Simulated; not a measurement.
# B3BiSb6, PBE: a self-consistent calculation at fixed positions

Program: an electronic-structure code (development build), plane waves with its own PAW datasets. The cell is a known structure type with other elements put in, then strained and with its atoms displaced. It was generated, and needn't be a real material.

## Input

Lengths are in Å, energies in eV and positions fractional. Keys for the starting density, mixing and convergence are left out.

```yaml
crystal:
  lattice:
    - [4.774285, 3.253743, 0.005241]
    - [4.899268, -3.431868, -0.043403]
    - [2.415731, -0.104925, -8.362958]
  atoms:
    - { symbol: B, position: [0.709004, 0.284598, 0.49067] }
    - { symbol: B, position: [0.294501, 0.206292, 0.302044] }
    - { symbol: B, position: [0.804047, 0.688612, 0.694285] }
    - { symbol: Bi, position: [0.001584, 0.012003, 0.998619] }
    - { symbol: Sb, position: [0.367599, 0.329319, 0.467953] }
    - { symbol: Sb, position: [0.700651, 0.607653, 0.547076] }
    - { symbol: Sb, position: [0.49311, 0.086784, 0.130011] }
    - { symbol: Sb, position: [0.9156, 0.487433, 0.8806] }
    - { symbol: Sb, position: [0.787946, 0.027724, 0.681112] }
    - { symbol: Sb, position: [0.982975, 0.202675, 0.301314] }
kpoints:
  mp_grid: { grid: [4, 3, 2], shift: [0.0, 0.0, 0.0] }
magnetization:
  spin_polarized: false
scf:
  occupations: { method: fermi_dirac }
  lower_state_search: "off"
hamiltonian:
  pseudopotentials: { kind: paw }
  xc: pbe
basis:
  ecutwfc: 420
```

## Result

- Free energy: -51753.7110 eV per cell, -5175.3711 eV per atom (its zero depends on the PAW datasets)
- Energy extrapolated to zero smearing: -51753.6115 eV per cell
- Valence electrons: 114
- k-points at the start of the run: 14
- Spin: not polarised

Electrons near each atom are the smooth valence density's integral over a sphere (radii in Å: B 1.15, Bi 1.40, Sb 1.40). The spheres may overlap, only waves up to 11 Å⁻¹ are summed, and the values aren't ionic charges.

| Atom | Electrons |
|---|---|
| B 1 | 3.68 |
| B 2 | 3.99 |
| B 3 | 3.95 |
| Bi 4 | 12.86 |
| Sb 5 | 13.60 |
| Sb 6 | 13.69 |
| Sb 7 | 13.49 |
| Sb 8 | 13.45 |
| Sb 9 | 13.54 |
| Sb 10 | 13.71 |

Long-wave Fourier components of the smooth valence density, as its integral over the cell times exp(-iG·r), in electrons:

| h k l | d, Å | Re | Im |
|---|---|---|---|
| 0 0 1 | 8.353 | -8.30 | 0.00 |
| 0 1 0 | 5.505 | 9.64 | -28.0 |
| 1 0 0 | 5.343 | 12.8 | 23.7 |
| 0 1 1 | 5.027 | -2.64 | -7.12 |
| 1 0 1 | 4.843 | -5.15 | 3.33 |
| 1 1 1 | 4.648 | -5.12 | -3.17 |
| 1 1 0 | 4.640 | -9.90 | -1.91 |
| 0 1 -1 | 4.261 | 37.3 | 14.1 |
| 1 0 -1 | 4.222 | 37.6 | -13.7 |
| 0 0 2 | 4.176 | 12.7 | -3.24 |
| 1 1 2 | 3.656 | 16.5 | 2.09 |
| 0 1 2 | 3.656 | -2.62 | -17.4 |
| 1 1 -1 | 3.645 | 5.35 | -3.38 |
| 1 0 2 | 3.560 | 3.11 | 17.3 |

This state isn't known to be the ground state.
